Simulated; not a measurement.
# DyBr6LiRb2, PBE: a self-consistent calculation at fixed positions

Program: an electronic-structure code (development build), plane waves with its own PAW datasets. The cell is strained, with displaced atoms. It was generated, and needn't be a real material.

## Input

Lengths are in Å, energies in eV and positions fractional. Keys for the starting density, mixing and convergence are left out.

```yaml
crystal:
  lattice:
    - [-0.023672, 7.27901, 0.007454]
    - [7.534609, -0.023672, 0.001015]
    - [3.754741, 3.622328, -5.3425]
  atoms:
    - { symbol: Dy, position: [0.999809, 0.997995, 0.992334] }
    - { symbol: Br, position: [0.253238, 0.251895, 0.50503] }
    - { symbol: Br, position: [0.746861, 0.750073, 0.495391] }
    - { symbol: Li, position: [0.487186, 0.497022, 0.00821] }
    - { symbol: Br, position: [0.269922, 0.263993, 0.993546] }
    - { symbol: Br, position: [0.254889, 0.745084, 0.995901] }
    - { symbol: Br, position: [0.735996, 0.754165, 0.002661] }
    - { symbol: Br, position: [0.748015, 0.25176, 0.010822] }
    - { symbol: Rb, position: [0.766207, 0.25792, 0.489651] }
    - { symbol: Rb, position: [0.240616, 0.749476, 0.501614] }
kpoints:
  mp_grid: { grid: [3, 3, 4], shift: [0.0, 0.0, 0.0] }
magnetization:
  spin_polarized: false
scf:
  occupations: { method: fermi_dirac }
  lower_state_search: "off"
hamiltonian:
  pseudopotentials: { kind: paw }
  xc: pbe
basis:
  ecutwfc: 420
```

## Result

- Free energy: -34056.7393 eV per cell, -3405.6739 eV per atom (its zero depends on the PAW datasets)
- Energy extrapolated to zero smearing: -34056.3139 eV per cell
- Valence electrons: 83
- k-points at the start of the run: 19
- Spin: not polarised

Electrons near each atom are the smooth valence density's integral over a sphere (radii in Å: Dy 1.40, Br 1.40, Li 1.40, Rb 1.40). The spheres may overlap, only waves up to 11 Å⁻¹ are summed, and the values aren't ionic charges.

| Atom | Electrons |
|---|---|
| Dy 1 | 18.03 |
| Br 2 | 6.18 |
| Br 3 | 6.14 |
| Li 4 | 2.80 |
| Br 5 | 6.14 |
| Br 6 | 6.17 |
| Br 7 | 6.18 |
| Br 8 | 6.16 |
| Rb 9 | 7.44 |
| Rb 10 | 7.44 |

Long-wave Fourier components of the smooth valence density, as its integral over the cell times exp(-iG·r), in electrons:

| h k l | d, Å | Re | Im |
|---|---|---|---|
| 0 1 0 | 6.160 | 13.9 | 0.18 |
| 0 1 1 | 6.158 | 14.3 | 1.09 |
| 1 0 0 | 6.023 | 14.3 | -0.18 |
| 1 0 1 | 6.011 | 14.2 | 0.73 |
| 0 0 1 | 5.347 | 16.4 | 0.23 |
| 1 -1 0 | 5.252 | 16.3 | 0.61 |
| 1 1 1 | 5.218 | 16.3 | 1.77 |
| 0 2 1 | 3.767 | 19.0 | 1.58 |
| 1 -1 -1 | 3.749 | 18.8 | -0.76 |
| 1 -1 1 | 3.744 | 18.9 | 1.56 |
| 1 1 0 | 3.738 | 18.9 | 0.62 |
| 1 1 2 | 3.731 | 18.8 | 1.87 |
| 2 0 1 | 3.639 | 18.7 | 1.30 |
| 0 1 -1 | 3.223 | 11.5 | -0.60 |

This state isn't known to be the ground state.
